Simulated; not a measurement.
# O4Rh2, revPBE0: a self-consistent calculation at fixed positions

Program: an electronic-structure code (development build), plane waves with its own PAW datasets. The cell matches entry 1538934 of the Crystallography Open Database, at 1.025 times its volume per atom.

## Input

Lengths are in Å, energies in eV and positions fractional. Keys for the starting density, mixing and convergence are left out.

```yaml
crystal:
  lattice:
    - [4.525751, 0.0, 0.0]
    - [0.0, 4.525751, 0.0]
    - [0.0, 0.0, 3.115298]
  atoms:
    - { symbol: O, position: [0.307, 0.307, 0.0] }
    - { symbol: O, position: [0.193, 0.807, 0.5] }
    - { symbol: O, position: [0.693, 0.693, 0.0] }
    - { symbol: O, position: [0.807, 0.193, 0.5] }
    - { symbol: Rh, position: [0.0, 0.0, 0.0], spin: 1.0 }
    - { symbol: Rh, position: [0.5, 0.5, 0.5], spin: 1.0 }
kpoints:
  mp_grid: { grid: [4, 4, 6], shift: [0, 0, 0] }
magnetization:
  spin_polarized: true
scf:
  occupations: { method: fermi_dirac, width: 0.0163 }
hamiltonian:
  pseudopotentials: { kind: paw }
  xc: revpbe0
total_charge: -1
basis:
  ecutwfc: 420
```

## Result

- Free energy: -15071.8725 eV per cell, -2511.9788 eV per atom (its zero depends on the PAW datasets)
- Energy extrapolated to zero smearing: -15071.8722 eV per cell
- Valence electrons: 59
- k-points at the start of the run: 24
- Spin: collinear
- Total spin moment of the cell: about 1.0 μB

Electrons near each atom are the smooth valence density's integral over a sphere (radii in Å: O 0.95, Rh 1.40). The spheres may overlap, only waves up to 11 Å⁻¹ are summed, and the values aren't ionic charges. The spin moments are the program's own, from other spheres that don't overlap.

| Atom | Electrons | Spin moment, μB |
|---|---|---|
| O 1 | 5.81 | 0.10 |
| O 2 | 5.81 | 0.10 |
| O 3 | 5.81 | 0.10 |
| O 4 | 5.81 | 0.10 |
| Rh 5 | 17.05 | 0.25 |
| Rh 6 | 17.05 | 0.25 |

Long-wave Fourier components of the smooth valence density, as its integral over the cell times exp(-iG·r), in electrons:

| h k l | d, Å | Re | Im |
|---|---|---|---|
| 1 1 0 | 3.200 | 24.3 | 0.00 |
| 1 -1 0 | 3.200 | 24.3 | 0.00 |
| 0 1 1 | 2.566 | 12.7 | 0.00 |
| 0 1 -1 | 2.566 | 12.7 | 0.00 |
| 1 0 1 | 2.566 | 12.7 | 0.00 |
| 1 0 -1 | 2.566 | 12.7 | 0.00 |
| 0 2 0 | 2.263 | 5.33 | 0.00 |
| 2 0 0 | 2.263 | 5.33 | 0.00 |
| 1 1 1 | 2.232 | -12.1 | 0.00 |
| 1 1 -1 | 2.232 | -12.1 | 0.00 |
| 1 -1 1 | 2.232 | 12.1 | 0.00 |
| 1 -1 -1 | 2.232 | 12.1 | 0.00 |
| 1 2 0 | 2.024 | 7.59 | 0.00 |
| 1 -2 0 | 2.024 | -7.59 | 0.00 |

This state isn't known to be the ground state.
